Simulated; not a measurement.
# Sc8Te8, PBE: a self-consistent calculation at fixed positions

Program: an electronic-structure code (development build), plane waves with its own PAW datasets. The cell is strained, with displaced atoms. It was generated, and needn't be a real material.

## Input

Lengths are in Å, energies in eV and positions fractional. Keys for the starting density, mixing and convergence are left out.

```yaml
crystal:
  lattice:
    - [7.919959, 0.120128, -0.2121]
    - [-3.855946, 7.469019, 0.021163]
    - [-0.173277, -0.080078, 6.582541]
  atoms:
    - { symbol: Sc, position: [0.012223, 0.974162, 0.964253] }
    - { symbol: Sc, position: [0.955323, 0.477003, 0.035015] }
    - { symbol: Sc, position: [0.484764, 0.002019, 0.006368] }
    - { symbol: Sc, position: [0.445562, 0.429621, 0.053294] }
    - { symbol: Sc, position: [0.000432, 0.011185, 0.48376] }
    - { symbol: Sc, position: [0.004709, 0.518789, 0.515267] }
    - { symbol: Sc, position: [0.510312, 0.004556, 0.503385] }
    - { symbol: Sc, position: [0.502643, 0.461035, 0.515096] }
    - { symbol: Te, position: [0.187363, 0.348318, 0.315541] }
    - { symbol: Te, position: [0.197962, 0.837827, 0.336844] }
    - { symbol: Te, position: [0.652656, 0.319473, 0.237428] }
    - { symbol: Te, position: [0.683326, 0.836533, 0.278227] }
    - { symbol: Te, position: [0.319226, 0.159098, 0.781985] }
    - { symbol: Te, position: [0.333246, 0.672946, 0.699467] }
    - { symbol: Te, position: [0.831745, 0.179123, 0.71459] }
    - { symbol: Te, position: [0.85628, 0.676761, 0.826174] }
kpoints:
  mp_grid: { grid: [3, 3, 3], shift: [0.0, 0.0, 0.5] }
magnetization:
  spin_polarized: false
scf:
  occupations: { method: fermi_dirac }
  lower_state_search: "off"
hamiltonian:
  pseudopotentials: { kind: paw }
  xc: pbe
basis:
  ecutwfc: 420
```

## Result

- Free energy: -72936.5436 eV per cell, -4558.5340 eV per atom (its zero depends on the PAW datasets)
- Energy extrapolated to zero smearing: -72936.3523 eV per cell
- Valence electrons: 216
- k-points at the start of the run: 14
- Spin: not polarised

Electrons near each atom are the smooth valence density's integral over a sphere (radii in Å: Sc 1.40, Te 1.40). The spheres may overlap, only waves up to 11 Å⁻¹ are summed, and the values aren't ionic charges.

| Atom | Electrons |
|---|---|
| Sc 1 | 9.84 |
| Sc 2 | 9.73 |
| Sc 3 | 9.61 |
| Sc 4 | 9.86 |
| Sc 5 | 9.77 |
| Sc 6 | 9.80 |
| Sc 7 | 9.95 |
| Sc 8 | 9.73 |
| Te 9 | 14.44 |
| Te 10 | 14.42 |
| Te 11 | 14.50 |
| Te 12 | 14.29 |
| Te 13 | 14.45 |
| Te 14 | 14.31 |
| Te 15 | 14.32 |
| Te 16 | 14.44 |

Long-wave Fourier components of the smooth valence density, as its integral over the cell times exp(-iG·r), in electrons:

| h k l | d, Å | Re | Im |
|---|---|---|---|
| 0 1 0 | 7.525 | 2.76 | -6.02 |
| 1 0 0 | 7.084 | -1.04 | -5.45 |
| 1 -1 0 | 6.922 | -3.03 | -8.74 |
| 0 0 1 | 6.574 | -13.4 | -1.86 |
| 0 1 -1 | 5.007 | 0.14 | -8.89 |
| 1 0 -1 | 4.963 | -2.91 | 2.45 |
| 0 1 1 | 4.897 | -3.78 | 1.35 |
| 1 -1 -1 | 4.854 | 5.76 | -15.9 |
| 1 0 1 | 4.686 | 2.25 | 18.9 |
| 1 -1 1 | 4.684 | 8.34 | -19.7 |
| 1 1 0 | 4.291 | -1.55 | 8.84 |
| 1 -2 0 | 4.184 | 1.56 | 4.96 |
| 2 -1 0 | 3.955 | 1.19 | -3.84 |
| 0 2 0 | 3.763 | 9.63 | 12.6 |

This state isn't known to be the ground state.
